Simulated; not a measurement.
# Pt3Gd, r2SCAN: a self-consistent calculation at fixed positions

Program: an electronic-structure code (development build), plane waves with its own PAW datasets. The cell is a slab in vacuum. It was generated, and needn't be a real material.

## Input

Lengths are in Å, energies in eV and positions fractional. Keys for the starting density, mixing and convergence are left out.

```yaml
crystal:
  lattice:
    - [4.128463, 0.0, 0.0]
    - [-0.133284, 4.153655, 0.0]
    - [0.0, 0.0, 12.124342]
  atoms:
    - { symbol: Pt, position: [0.498935, 0.976338, 0.250498] }
    - { symbol: Pt, position: [0.514263, 0.50243, 0.078123] }
    - { symbol: Pt, position: [0.011163, 0.511886, 0.261916] }
    - { symbol: Gd, position: [0.014926, 0.991769, 0.087662] }
kpoints:
  mp_grid: { grid: [4, 4, 1], shift: [0.0, 0.5, 0.0] }
magnetization:
  spin_polarized: false
scf:
  occupations: { method: fermi_dirac }
  lower_state_search: standard
hamiltonian:
  pseudopotentials: { kind: paw }
  xc: r2scan
basis:
  ecutwfc: 500
```

## Result

- Free energy: -46947.9240 eV per cell, -11736.9810 eV per atom (its zero depends on the PAW datasets)
- Energy extrapolated to zero smearing: -46947.7874 eV per cell
- Valence electrons: 72
- k-points at the start of the run: 8
- Spin: not polarised

Electrons near each atom are the smooth valence density's integral over a sphere (radii in Å: Pt 1.40, Gd 1.40). The spheres may overlap, only waves up to 11 Å⁻¹ are summed, and the values aren't ionic charges.

| Atom | Electrons |
|---|---|
| Pt 1 | 16.83 |
| Pt 2 | 16.94 |
| Pt 3 | 16.78 |
| Gd 4 | 15.90 |

Long-wave Fourier components of the smooth valence density, as the integral over the cell of the density times exp(-iG·r), in electrons:

| h k l | d, Å | Re | Im |
|---|---|---|---|
| 0 0 1 | 12.124 | 28.6 | -52.0 |
| 0 0 2 | 6.062 | -15.7 | -24.5 |
| 0 1 0 | 4.154 | -0.89 | 3.96 |
| 1 0 0 | 4.126 | -0.76 | -1.04 |
| 0 0 3 | 4.041 | 3.17 | 0.18 |
| 0 1 1 | 3.929 | 3.33 | 0.35 |
| 0 1 -1 | 3.929 | -3.50 | 1.00 |
| 1 0 1 | 3.906 | -3.03 | -0.23 |
| 1 0 -1 | 3.906 | -0.85 | 0.47 |
| 0 1 2 | 3.426 | -1.06 | -4.38 |
| 0 1 -2 | 3.426 | -2.19 | -0.27 |
| 1 0 2 | 3.411 | -1.39 | 2.44 |
| 1 0 -2 | 3.411 | -1.48 | -0.33 |
| 0 0 4 | 3.031 | 10.9 | -22.0 |

This state isn't known to be the ground state. Spin polarisation was switched off, and a magnetic state may lie much lower.
